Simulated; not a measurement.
# Cr2Ca2F12, r2SCAN +U: a self-consistent calculation at fixed positions

Program: an electronic-structure code (development build), plane waves with its own PAW datasets. The cell matches entry 1525280 of the Crystallography Open Database, at 0.973 times its volume per atom.

## Input

Lengths are in Å, energies in eV and positions fractional. Keys for the starting density, mixing and convergence are left out.

```yaml
crystal:
  lattice:
    - [2.64341823, -1.52617772, 9.34840697]
    - [-2.64341823, 1.52617772, 4.67420349]
    - [2.64341823, 4.57853315, 0.0]
  atoms:
    - { symbol: Cr, position: [0.0, 0.0, 0.0] }
    - { symbol: Cr, position: [0.5, 0.0, 0.5] }
    - { symbol: Ca, position: [0.0, 0.5, 0.5] }
    - { symbol: Ca, position: [0.5, 0.5, 0.0] }
    - { symbol: F, position: [0.0725, 0.63, 0.1475] }
    - { symbol: F, position: [0.5725, 0.63, 0.6475] }
    - { symbol: F, position: [0.2775, 0.22, 0.6475] }
    - { symbol: F, position: [0.7775, 0.22, 0.1475] }
    - { symbol: F, position: [0.425, 0.925, 0.205] }
    - { symbol: F, position: [0.925, 0.925, 0.705] }
    - { symbol: F, position: [0.4275, 0.37, 0.3525] }
    - { symbol: F, position: [0.9275, 0.37, 0.8525] }
    - { symbol: F, position: [0.2225, 0.78, 0.8525] }
    - { symbol: F, position: [0.7225, 0.78, 0.3525] }
    - { symbol: F, position: [0.075, 0.075, 0.295] }
    - { symbol: F, position: [0.575, 0.075, 0.795] }
kpoints:
  mp_grid: { grid: [3, 4, 4], shift: [0.5, 0.0, 0.5] }
magnetization:
  spin_polarized: true
scf:
  occupations: { method: fermi_dirac }
hamiltonian:
  pseudopotentials: { kind: paw }
  xc: r2scan
  hubbard:
    projectors: all-electron-ortho-atomic
    sites: [{ species: Cr, l: d, u_eff: 1.73 }]
basis:
  ecutwfc: 500
```

## Result

- Free energy: -20141.1481 eV per cell, -1258.8218 eV per atom (its zero depends on the PAW datasets)
- Energy extrapolated to zero smearing: -20141.1468 eV per cell
- Valence electrons: 132
- k-points at the start of the run: 24
- Spin: collinear
- Total spin moment of the cell: about 4.0 μB

Electrons near each atom are the smooth valence density's integral over a sphere (radii in Å: Cr 1.40, Ca 1.40, F 0.96). The spheres may overlap, only waves up to 11 Å⁻¹ are summed, and the values aren't ionic charges. The spin moments are the program's own, from other spheres that don't overlap.

| Atom | Electrons | Spin moment, μB |
|---|---|---|
| Cr 1 | 14.39 | 1.72 |
| Cr 2 | 14.39 | 1.72 |
| Ca 3 | 8.49 | 0.00 |
| Ca 4 | 8.49 | 0.00 |
| F 5 | 6.73 | -0.01 |
| F 6 | 6.73 | -0.01 |
| F 7 | 6.73 | -0.01 |
| F 8 | 6.73 | -0.01 |
| F 9 | 6.73 | -0.01 |
| F 10 | 6.73 | -0.01 |
| F 11 | 6.73 | -0.01 |
| F 12 | 6.73 | -0.01 |
| F 13 | 6.73 | -0.01 |
| F 14 | 6.73 | -0.01 |
| F 15 | 6.73 | -0.01 |
| F 16 | 6.73 | -0.01 |

Long-wave Fourier components of the smooth valence density, as its integral over the cell times exp(-iG·r), in electrons:

| h k l | d, Å | Re | Im |
|---|---|---|---|
| 2 1 0 | 4.674 | 19.7 | 0.00 |
| 0 1 0 | 4.352 | 17.4 | 0.00 |
| 1 0 1 | 4.352 | 17.4 | 0.00 |
| 1 0 -1 | 4.352 | 17.4 | 0.00 |
| 1 1 -1 | 3.833 | 40.0 | 0.00 |
| 2 0 0 | 3.833 | 40.0 | 0.00 |
| 1 1 1 | 3.833 | 40.0 | 0.00 |
| 2 2 0 | 2.783 | 24.9 | 0.00 |
| 3 1 1 | 2.783 | 24.9 | 0.00 |
| 3 1 -1 | 2.783 | 24.9 | 0.00 |
| 1 -1 1 | 2.643 | -1.89 | 0.00 |
| 1 -1 -1 | 2.643 | -1.89 | 0.00 |
| 0 0 2 | 2.643 | -1.89 | 0.00 |
| 3 2 -1 | 2.392 | 0.39 | 0.00 |

This state isn't known to be the ground state.
